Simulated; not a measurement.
# Lu4I4O4, BLYP: a self-consistent calculation at fixed positions

Program: an electronic-structure code (development build), plane waves with its own PAW datasets. The cell is a known structure type with other elements put in, at an estimated volume, with no exact symmetry. It was generated, and needn't be a real material.

## Input

Lengths are in Å, energies in eV and positions fractional. Keys for the starting density, mixing and convergence are left out.

```yaml
crystal:
  lattice:
    - [8.1043548, 0.00062076, -0.04497774]
    - [0.00031038, 3.95623113, -0.04012283]
    - [-0.05355718, -0.0955523, 9.25180536]
  atoms:
    - { symbol: Lu, position: [0.362682, 0.743067, 0.399484] }
    - { symbol: Lu, position: [0.867644, 0.788497, 0.369824] }
    - { symbol: Lu, position: [0.134293, 0.265273, 0.60743] }
    - { symbol: Lu, position: [0.630212, 0.256874, 0.61577] }
    - { symbol: I, position: [0.129484, 0.321035, 0.171106] }
    - { symbol: I, position: [0.62934, 0.2619, 0.161496] }
    - { symbol: I, position: [0.356896, 0.792881, 0.820109] }
    - { symbol: I, position: [0.88265, 0.755964, 0.822015] }
    - { symbol: O, position: [0.378133, 0.191729, 0.505258] }
    - { symbol: O, position: [0.891336, 0.234857, 0.483365] }
    - { symbol: O, position: [0.130166, 0.746401, 0.458472] }
    - { symbol: O, position: [0.609195, 0.732715, 0.512643] }
kpoints:
  mp_grid: { grid: [3, 5, 2], shift: [0.5, 0.0, 0.5] }
magnetization:
  spin_polarized: false
scf:
  occupations: { method: fermi_dirac }
  lower_state_search: "off"
hamiltonian:
  pseudopotentials: { kind: paw }
  xc: blyp
basis:
  ecutwfc: 420
```

## Result

- Free energy: -91444.3612 eV per cell, -7620.3634 eV per atom (its zero depends on the PAW datasets)
- Energy extrapolated to zero smearing: -91444.3612 eV per cell
- Valence electrons: 192
- k-points at the start of the run: 15
- Spin: not polarised

Electrons near each atom are the smooth valence density's integral over a sphere (radii in Å: Lu 1.40, I 1.40, O 0.95). The spheres may overlap, only waves up to 11 Å⁻¹ are summed, and the values aren't ionic charges.

| Atom | Electrons |
|---|---|
| Lu 1 | 23.29 |
| Lu 2 | 22.89 |
| Lu 3 | 22.81 |
| Lu 4 | 22.86 |
| I 5 | 15.15 |
| I 6 | 15.13 |
| I 7 | 15.13 |
| I 8 | 15.12 |
| O 9 | 5.80 |
| O 10 | 5.74 |
| O 11 | 5.78 |
| O 12 | 5.75 |

Long-wave Fourier components of the smooth valence density, as its integral over the cell times exp(-iG·r), in electrons:

| h k l | d, Å | Re | Im |
|---|---|---|---|
| 0 0 1 | 9.250 | -64.7 | -1.09 |
| 1 0 0 | 8.104 | 1.75 | -3.59 |
| 1 0 -1 | 6.130 | 0.04 | 8.01 |
| 1 0 1 | 6.061 | 3.86 | -0.01 |
| 0 0 2 | 4.625 | 2.73 | -0.15 |
| 2 0 0 | 4.052 | -9.56 | -0.47 |
| 1 0 -2 | 4.037 | -8.51 | -12.5 |
| 1 0 2 | 3.997 | -3.13 | 1.45 |
| 0 1 0 | 3.956 | 0.24 | 0.69 |
| 2 0 -1 | 3.727 | -3.90 | -1.83 |
| 2 0 1 | 3.696 | 9.96 | -0.63 |
| 0 1 -1 | 3.664 | -12.4 | -4.58 |
| 0 1 1 | 3.610 | 5.72 | 3.50 |
| 1 -1 0 | 3.555 | -4.78 | 2.51 |

This state isn't known to be the ground state.
